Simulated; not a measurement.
# SnLuAu, a composed functional: a self-consistent calculation at fixed positions

Program: an electronic-structure code (development build), plane waves with its own PAW datasets. The cell matches entry 1510228 of the Crystallography Open Database, at 0.966 times its volume per atom.

## Input

Lengths are in Å, energies in eV and positions fractional. Keys for the starting density, mixing and convergence are left out.

```yaml
crystal:
  lattice:
    - [0.0, 3.24510668, 3.24510668]
    - [3.24510668, 0.0, 3.24510668]
    - [3.24510668, 3.24510668, 0.0]
  atoms:
    - { symbol: Sn, position: [0.0, 0.0, 0.0] }
    - { symbol: Lu, position: [0.5, 0.5, 0.5] }
    - { symbol: Au, position: [0.25, 0.25, 0.25] }
kpoints:
  mp_grid: { grid: [5, 5, 5], shift: [0.0, 0.0, 0.0] }
magnetization:
  spin_polarized: false
scf:
  occupations: { method: fermi_dirac }
hamiltonian:
  pseudopotentials: { kind: paw }
  xc: { exchange: r2scan, correlation: pbe }
basis:
  ecutwfc: 500
```

## Result

- Free energy: -33943.9174 eV per cell, -11314.6391 eV per atom (its zero depends on the PAW datasets)
- Energy extrapolated to zero smearing: -33943.9125 eV per cell
- Valence electrons: 58
- k-points at the start of the run: 10
- Spin: not polarised

Electrons near each atom are the smooth valence density's integral over a sphere (radii in Å: Sn 1.40, Lu 1.40, Au 1.40). The spheres may overlap, only waves up to 11 Å⁻¹ are summed, and the values aren't ionic charges.

| Atom | Electrons |
|---|---|
| Sn 1 | 12.40 |
| Lu 2 | 22.92 |
| Au 3 | 18.17 |

Long-wave Fourier components of the smooth valence density, as its integral over the cell times exp(-iG·r), in electrons:

| h k l | d, Å | Re | Im |
|---|---|---|---|
| 0 0 1 | 3.747 | -9.54 | -13.9 |
| 0 1 0 | 3.747 | -9.54 | -13.9 |
| 1 0 0 | 3.747 | -9.54 | -13.9 |
| 1 1 1 | 3.747 | -9.54 | 13.9 |
| 0 1 1 | 3.245 | 14.1 | 0.00 |
| 1 0 1 | 3.245 | 14.1 | 0.00 |
| 1 1 0 | 3.245 | 14.1 | 0.00 |
| 0 1 -1 | 2.295 | 29.0 | 0.00 |
| 1 0 -1 | 2.295 | 29.0 | 0.00 |
| 1 1 2 | 2.295 | 29.0 | 0.00 |
| 1 2 1 | 2.295 | 29.0 | 0.00 |
| 1 -1 0 | 2.295 | 29.0 | 0.00 |
| 2 1 1 | 2.295 | 29.0 | 0.00 |
| 0 1 2 | 1.957 | -7.25 | 6.64 |

This state isn't known to be the ground state.
